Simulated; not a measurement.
# Bi2Cm2, PBE: a self-consistent calculation at fixed positions

Program: an electronic-structure code (development build), plane waves with its own PAW datasets. The cell is strained, with displaced atoms. It was generated, and needn't be a real material.

## Input

Lengths are in Å, energies in eV and positions fractional. Keys for the starting density, mixing and convergence are left out.

```yaml
crystal:
  lattice:
    - [-3.255468, 0.001062, 3.2386]
    - [3.284217, -0.047592, 3.267349]
    - [-0.048654, 6.462085, -0.04653]
  atoms:
    - { symbol: Bi, position: [0.979164, 0.974867, 0.992072] }
    - { symbol: Bi, position: [0.499435, 0.491233, 0.499219] }
    - { symbol: Cm, position: [0.009016, 0.982182, 0.499782] }
    - { symbol: Cm, position: [0.514758, 0.501376, 0.001379] }
kpoints:
  mp_grid: { grid: [4, 4, 3], shift: [0.5, 0.5, 0.5] }
magnetization:
  spin_polarized: false
scf:
  occupations: { method: fermi_dirac }
  lower_state_search: "off"
hamiltonian:
  pseudopotentials: { kind: paw }
  xc: pbe
basis:
  ecutwfc: 420
```

## Result

- Free energy: -57174.8656 eV per cell, -14293.7164 eV per atom (its zero depends on the PAW datasets)
- Energy extrapolated to zero smearing: -57174.0865 eV per cell
- Valence electrons: 66
- k-points at the start of the run: 24
- Spin: not polarised

Electrons near each atom are the smooth valence density's integral over a sphere (radii in Å: Bi 1.40, Cm 1.40). The spheres may overlap, only waves up to 11 Å⁻¹ are summed, and the values aren't ionic charges.

| Atom | Electrons |
|---|---|
| Bi 1 | 13.01 |
| Bi 2 | 13.00 |
| Cm 3 | 15.41 |
| Cm 4 | 15.42 |

Long-wave Fourier components of the smooth valence density, as its integral over the cell times exp(-iG·r), in electrons:

| h k l | d, Å | Re | Im |
|---|---|---|---|
| 0 0 1 | 6.461 | -0.02 | 0.43 |
| 0 1 0 | 4.632 | -0.21 | 2.78 |
| 1 0 0 | 4.592 | -0.06 | 1.92 |
| 0 1 -1 | 3.802 | -3.80 | 0.27 |
| 1 0 1 | 3.744 | -3.86 | 3.69 |
| 1 0 -1 | 3.742 | -3.75 | 2.45 |
| 0 1 1 | 3.728 | -3.93 | 1.49 |
| 1 -1 0 | 3.269 | 38.0 | -3.30 |
| 1 1 0 | 3.253 | 37.5 | 2.48 |
| 0 0 2 | 3.231 | 37.6 | 0.78 |
| 1 -1 1 | 2.935 | 0.10 | 1.23 |
| 1 1 -1 | 2.922 | -0.24 | 0.02 |
| 1 -1 -1 | 2.900 | 0.10 | 0.71 |
| 1 1 1 | 2.889 | -0.46 | 0.48 |

This state isn't known to be the ground state.
